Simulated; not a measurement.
# Al2HgSe4, PBE with spin-orbit coupling: a self-consistent calculation at fixed positions

Program: an electronic-structure code (development build), plane waves with its own PAW datasets. The cell is strained, with displaced atoms. It was generated, and needn't be a real material.

## Input

Lengths are in Å, energies in eV and positions fractional. Keys for the starting density, mixing and convergence are left out.

```yaml
crystal:
  lattice:
    - [0.01203, 5.758933, 0.147118]
    - [5.702778, 0.01203, 0.204283]
    - [2.665218, 2.747075, -5.143172]
  atoms:
    - { symbol: Al, position: [0.742335, 0.250864, 0.492574] }
    - { symbol: Hg, position: [0.989601, 0.000537, 0.990952] }
    - { symbol: Se, position: [0.449982, 0.435858, 0.716779] }
    - { symbol: Se, position: [0.604046, 0.150968, 0.277799] }
    - { symbol: Se, position: [0.866613, 0.866044, 0.727239] }
    - { symbol: Se, position: [0.142421, 0.584789, 0.29387] }
    - { symbol: Al, position: [0.551034, 0.531346, 0.987101] }
kpoints:
  mp_grid: { grid: [4, 4, 4], shift: [0.5, 0.5, 0.0] }
magnetization:
  noncollinear: true
  spin_orbit: true
scf:
  occupations: { method: fermi_dirac, width: 0.0499 }
hamiltonian:
  pseudopotentials: { kind: paw_fr }
  xc: pbe
basis:
  ecutwfc: 420
```

## Result

- Free energy: -36809.3466 eV per cell, -5258.4781 eV per atom (its zero depends on the PAW datasets)
- Energy extrapolated to zero smearing: -36809.3466 eV per cell
- Valence electrons: 90
- k-points at the start of the run: 32
- Spin: spinor wavefunctions, with every site's spin moment under 0.01 μB

Electrons near each atom are the smooth valence density's integral over a sphere (radii in Å: Al 1.40, Hg 1.40, Se 1.40). The spheres may overlap, only waves up to 11 Å⁻¹ are summed, and the values aren't ionic charges.

| Atom | Electrons |
|---|---|
| Al 1 | 2.66 |
| Hg 2 | 18.58 |
| Se 3 | 15.19 |
| Se 4 | 15.32 |
| Se 5 | 15.30 |
| Se 6 | 15.03 |
| Al 7 | 2.56 |

Long-wave Fourier components of the smooth valence density, as its integral over the cell times exp(-iG·r), in electrons:

| h k l | d, Å | Re | Im |
|---|---|---|---|
| 0 0 1 | 5.303 | 5.73 | 1.29 |
| 0 1 0 | 5.172 | 7.68 | -0.68 |
| 1 0 0 | 5.170 | 8.83 | 6.78 |
| 1 0 1 | 4.952 | 7.95 | 0.45 |
| 0 1 1 | 4.872 | 8.91 | 2.40 |
| 1 1 1 | 4.049 | 17.4 | 1.45 |
| 1 -1 0 | 4.043 | 16.3 | 0.46 |
| 1 1 0 | 3.363 | 21.2 | 43.1 |
| 1 -1 1 | 3.239 | 16.9 | 45.0 |
| 1 -1 -1 | 3.193 | 13.5 | -43.5 |
| 0 1 -1 | 3.105 | 22.4 | -0.54 |
| 1 1 2 | 3.091 | 4.62 | -38.7 |
| 1 0 -1 | 3.084 | 19.6 | 1.59 |
| 1 0 2 | 2.946 | 19.4 | 1.60 |

This state isn't known to be the ground state.
